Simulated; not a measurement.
# Tl2Cd2Br2S4, r2SCAN: a self-consistent calculation at fixed positions

Program: an electronic-structure code (development build), plane waves with its own PAW datasets. The cell is a known structure type with other elements put in, then strained and with its atoms displaced. It was generated, and needn't be a real material.

## Input

Lengths are in Å, energies in eV and positions fractional. Keys for the starting density, mixing and convergence are left out.

```yaml
crystal:
  lattice:
    - [-0.046836, 4.077046, -0.085267]
    - [6.631968, -2.11427, -0.092459]
    - [0.381788, 0.201563, -9.588404]
  atoms:
    - { symbol: Tl, position: [0.255428, 0.567918, 0.305458] }
    - { symbol: Tl, position: [0.660917, 0.421904, 0.703837] }
    - { symbol: Cd, position: [0.998581, 0.003234, 0.513184] }
    - { symbol: Cd, position: [0.056116, 0.008919, 0.01737] }
    - { symbol: Br, position: [0.633619, 0.284543, 0.102893] }
    - { symbol: Br, position: [0.318392, 0.706688, 0.916575] }
    - { symbol: S, position: [0.959141, 0.841529, 0.240025] }
    - { symbol: S, position: [0.030592, 0.171894, 0.742902] }
    - { symbol: S, position: [0.393497, 0.767856, 0.534567] }
    - { symbol: S, position: [0.695187, 0.309411, 0.43552] }
kpoints:
  mp_grid: { grid: [5, 3, 2], shift: [0.5, 0.0, 0.5] }
magnetization:
  spin_polarized: false
scf:
  occupations: { method: fermi_dirac }
  lower_state_search: "off"
hamiltonian:
  pseudopotentials: { kind: paw }
  xc: r2scan
basis:
  ecutwfc: 500
```

## Result

- Free energy: -48665.6620 eV per cell, -4866.5662 eV per atom (its zero depends on the PAW datasets)
- Energy extrapolated to zero smearing: -48665.6187 eV per cell
- Valence electrons: 104
- k-points at the start of the run: 15
- Spin: not polarised

Electrons near each atom are the smooth valence density's integral over a sphere (radii in Å: Tl 1.40, Cd 1.40, Br 1.40, S 1.32). The spheres may overlap, only waves up to 11 Å⁻¹ are summed, and the values aren't ionic charges.

| Atom | Electrons |
|---|---|
| Tl 1 | 11.13 |
| Tl 2 | 11.11 |
| Cd 3 | 18.66 |
| Cd 4 | 18.63 |
| Br 5 | 6.06 |
| Br 6 | 6.02 |
| S 7 | 5.28 |
| S 8 | 5.25 |
| S 9 | 5.27 |
| S 10 | 5.18 |

Long-wave Fourier components of the smooth valence density, as its integral over the cell times exp(-iG·r), in electrons:

| h k l | d, Å | Re | Im |
|---|---|---|---|
| 0 0 1 | 9.572 | -7.28 | -1.93 |
| 0 1 0 | 6.596 | 17.3 | -1.86 |
| 0 1 1 | 5.593 | 12.9 | -0.46 |
| 0 1 -1 | 5.283 | -3.45 | -0.55 |
| 0 0 2 | 4.786 | 19.4 | -5.56 |
| 0 1 2 | 3.991 | 29.6 | -6.96 |
| 1 -1 0 | 3.920 | 21.5 | -4.80 |
| 1 0 0 | 3.865 | 23.5 | -5.77 |
| 0 1 -2 | 3.766 | 44.6 | 9.72 |
| 1 0 1 | 3.659 | -7.40 | -9.56 |
| 1 -1 1 | 3.657 | 5.49 | -2.89 |
| 1 -1 -1 | 3.598 | -4.11 | -9.08 |
| 1 0 -1 | 3.513 | 8.63 | -2.48 |
| 0 2 0 | 3.298 | 23.3 | 1.12 |

This state isn't known to be the ground state.
